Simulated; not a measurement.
# NBiCa3, r2SCAN: a self-consistent calculation at fixed positions

Program: an electronic-structure code (development build), plane waves with its own PAW datasets. The cell is a slab in vacuum. It was generated, and needn't be a real material.

## Input

Lengths are in Å, energies in eV and positions fractional. Keys for the starting density, mixing and convergence are left out.

```yaml
crystal:
  lattice:
    - [4.881379, 0.0, 0.0]
    - [0.078254, -4.961454, 0.0]
    - [0.0, 0.0, 19.52764486]
  atoms:
    - { symbol: "N", position: [0.517209, 0.47329, 0.43528035] }
    - { symbol: Bi, position: [0.981162, 0.990822, 0.56471966] }
    - { symbol: Ca, position: [0.512859, 0.982467, 0.43740381] }
    - { symbol: Ca, position: [0.033166, 0.48751, 0.43970542] }
    - { symbol: Ca, position: [0.487559, 0.483473, 0.56048575] }
kpoints:
  mp_grid: { grid: [4, 4, 1], shift: [0.5, 0.5, 0.0] }
magnetization:
  spin_polarized: false
scf:
  occupations: { method: fermi_dirac, width: 0.0167 }
  lower_state_search: "off"
hamiltonian:
  pseudopotentials: { kind: paw }
  xc: r2scan
efield:
  axis: 3
  dipole_correction: true
  amplitude: -0.205
basis:
  ecutwfc: 500
```

## Result

- Free energy: -18264.3537 eV per cell, -3652.8707 eV per atom (its zero depends on the PAW datasets)
- Energy extrapolated to zero smearing: -18264.3537 eV per cell
- Valence electrons: 50
- k-points at the start of the run: 8
- Spin: not polarised

Electrons near each atom are the smooth valence density's integral over a sphere (radii in Å: N 1.02, Bi 1.40, Ca 1.40). The spheres may overlap, only waves up to 11 Å⁻¹ are summed, and the values aren't ionic charges.

| Atom | Electrons |
|---|---|
| N 1 | 4.69 |
| Bi 2 | 12.93 |
| Ca 3 | 8.46 |
| Ca 4 | 8.49 |
| Ca 5 | 8.39 |

Long-wave Fourier components of the smooth valence density, as its integral over the cell times exp(-iG·r), in electrons:

| h k l | d, Å | Re | Im |
|---|---|---|---|
| 0 0 1 | 19.528 | -45.4 | 0.20 |
| 0 0 2 | 9.764 | 33.2 | -0.16 |
| 0 0 3 | 6.509 | -16.7 | -0.19 |
| 0 1 0 | 4.962 | -0.53 | -0.67 |
| 0 0 4 | 4.882 | 0.19 | 0.72 |
| 1 0 0 | 4.881 | -0.78 | 0.35 |
| 0 1 1 | 4.809 | 0.41 | 4.37 |
| 0 1 -1 | 4.809 | 0.85 | -3.13 |
| 1 0 1 | 4.735 | 0.33 | 3.65 |
| 1 0 -1 | 4.735 | 1.22 | -4.22 |
| 0 1 2 | 4.423 | -0.47 | -6.91 |
| 0 1 -2 | 4.423 | -1.21 | 5.97 |
| 1 0 2 | 4.366 | 0.06 | -6.58 |
| 1 0 -2 | 4.366 | -1.51 | 6.86 |

This state isn't known to be the ground state.
